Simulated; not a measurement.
# PtGa2, r2SCAN0: a self-consistent calculation at fixed positions

Program: an electronic-structure code (development build), plane waves with its own PAW datasets. The cell is a known structure type with other elements put in, then strained and with its atoms displaced. It was generated, and needn't be a real material.

## Input

Lengths are in Å, energies in eV and positions fractional. Keys for the starting density, mixing and convergence are left out.

```yaml
crystal:
  lattice:
    - [-0.031285, 3.303865, 3.139197]
    - [3.06875, 0.090587, 3.017326]
    - [3.157295, 3.270539, 0.002041]
  atoms:
    - { symbol: Pt, position: [0.00382, 0.996591, 0.002924] }
    - { symbol: Ga, position: [0.235033, 0.253496, 0.256128] }
    - { symbol: Ga, position: [0.753403, 0.725119, 0.761707] }
kpoints:
  mp_grid: { grid: [3, 4, 3], shift: [0, 0, 0] }
magnetization:
  spin_polarized: false
scf:
  occupations: { method: fermi_dirac }
hamiltonian:
  pseudopotentials: { kind: paw }
  xc: r2scan0
basis:
  ecutwfc: 500
```

## Result

The hybrid ran on the mesh above. Its free energy and density were then corrected to a 5×5×5 mesh, by adding the change that an r2SCAN run showed between the two meshes.

- Free energy: -20112.8622 eV per cell, -6704.2874 eV per atom (its zero depends on the PAW datasets)
- Valence electrons: 44
- k-points at the start of the run: 19
- Spin: not polarised

Electrons near each atom are the smooth valence density's integral over a sphere (radii in Å: Pt 1.40, Ga 1.40). The spheres may overlap, only waves up to 11 Å⁻¹ are summed, and the values aren't ionic charges.

| Atom | Electrons |
|---|---|
| Pt 1 | 17.04 |
| Ga 2 | 11.83 |
| Ga 3 | 11.83 |

Long-wave Fourier components of the smooth valence density, as its integral over the cell times exp(-iG·r), in electrons:

| h k l | d, Å | Re | Im |
|---|---|---|---|
| 1 0 0 | 3.707 | 14.0 | -0.28 |
| 0 0 1 | 3.655 | 13.1 | -0.25 |
| 1 1 1 | 3.653 | 13.0 | -0.27 |
| 0 1 0 | 3.517 | 10.7 | 0.14 |
| 1 0 1 | 3.240 | -7.08 | -0.12 |
| 0 1 1 | 3.127 | -7.09 | -0.17 |
| 1 1 0 | 3.074 | -7.02 | -1.92 |
| 2 1 1 | 2.275 | 23.0 | 0.93 |
| 1 1 2 | 2.272 | 23.0 | -0.44 |
| 1 0 -1 | 2.236 | 22.6 | 1.35 |
| 1 -1 0 | 2.228 | 22.4 | -0.80 |
| 0 1 -1 | 2.187 | 22.0 | 2.11 |
| 1 2 1 | 2.150 | 21.6 | 1.67 |
| 2 1 2 | 1.962 | 6.92 | -0.36 |

This state isn't known to be the ground state.
